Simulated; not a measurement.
# In2Ir2Tm, a composed functional: a self-consistent calculation at fixed positions

Program: an electronic-structure code (development build), plane waves with its own PAW datasets. The cell is a known structure type with other elements put in, then strained and with its atoms displaced. It was generated, and needn't be a real material.

## Input

Lengths are in Å, energies in eV and positions fractional. Keys for the starting density, mixing and convergence are left out.

```yaml
crystal:
  lattice:
    - [0.047147, 4.191674, 0.035154]
    - [4.210462, 0.047147, 0.006452]
    - [2.121057, 2.077198, -5.146488]
  atoms:
    - { symbol: In, position: [0.379659, 0.348125, 0.266293] }
    - { symbol: In, position: [0.644801, 0.625106, 0.731747] }
    - { symbol: Ir, position: [0.759827, 0.253266, 0.492445] }
    - { symbol: Ir, position: [0.262342, 0.752421, 0.497234] }
    - { symbol: Tm, position: [0.984898, 0.001628, 0.010818] }
kpoints:
  mp_grid: { grid: [5, 5, 4], shift: [0.0, 0.5, 0.5] }
magnetization:
  spin_polarized: false
scf:
  occupations: { method: fermi_dirac }
  lower_state_search: "off"
hamiltonian:
  pseudopotentials: { kind: paw }
  xc: { exchange: slater, correlation: pbe }
basis:
  ecutwfc: 420
```

## Result

- Free energy: -46552.2360 eV per cell, -9310.4472 eV per atom (its zero depends on the PAW datasets)
- Energy extrapolated to zero smearing: -46552.0169 eV per cell
- Valence electrons: 83
- k-points at the start of the run: 50
- Spin: not polarised

Electrons near each atom are the smooth valence density's integral over a sphere (radii in Å: In 1.40, Ir 1.40, Tm 1.40). The spheres may overlap, only waves up to 11 Å⁻¹ are summed, and the values aren't ionic charges.

| Atom | Electrons |
|---|---|
| In 1 | 12.43 |
| In 2 | 12.33 |
| Ir 3 | 16.35 |
| Ir 4 | 16.34 |
| Tm 5 | 20.84 |

Long-wave Fourier components of the smooth valence density, as its integral over the cell times exp(-iG·r), in electrons:

| h k l | d, Å | Re | Im |
|---|---|---|---|
| 0 0 1 | 5.167 | -10.8 | -2.28 |
| 1 0 0 | 3.906 | 5.32 | 2.67 |
| 0 1 0 | 3.902 | 6.05 | -1.18 |
| 0 1 1 | 3.895 | 4.93 | -2.56 |
| 1 0 1 | 3.861 | 6.34 | 1.32 |
| 1 1 1 | 3.004 | 10.9 | 1.58 |
| 1 -1 0 | 2.937 | 10.6 | 0.26 |
| 1 0 -1 | 2.683 | 25.2 | 1.49 |
| 0 1 -1 | 2.669 | 26.0 | 1.70 |
| 0 1 2 | 2.662 | 25.5 | -1.08 |
| 1 0 2 | 2.640 | 24.7 | -1.29 |
| 1 1 0 | 2.612 | 29.6 | -0.30 |
| 0 0 2 | 2.583 | 18.0 | -1.00 |
| 1 1 2 | 2.581 | 29.9 | -1.13 |

This state isn't known to be the ground state.
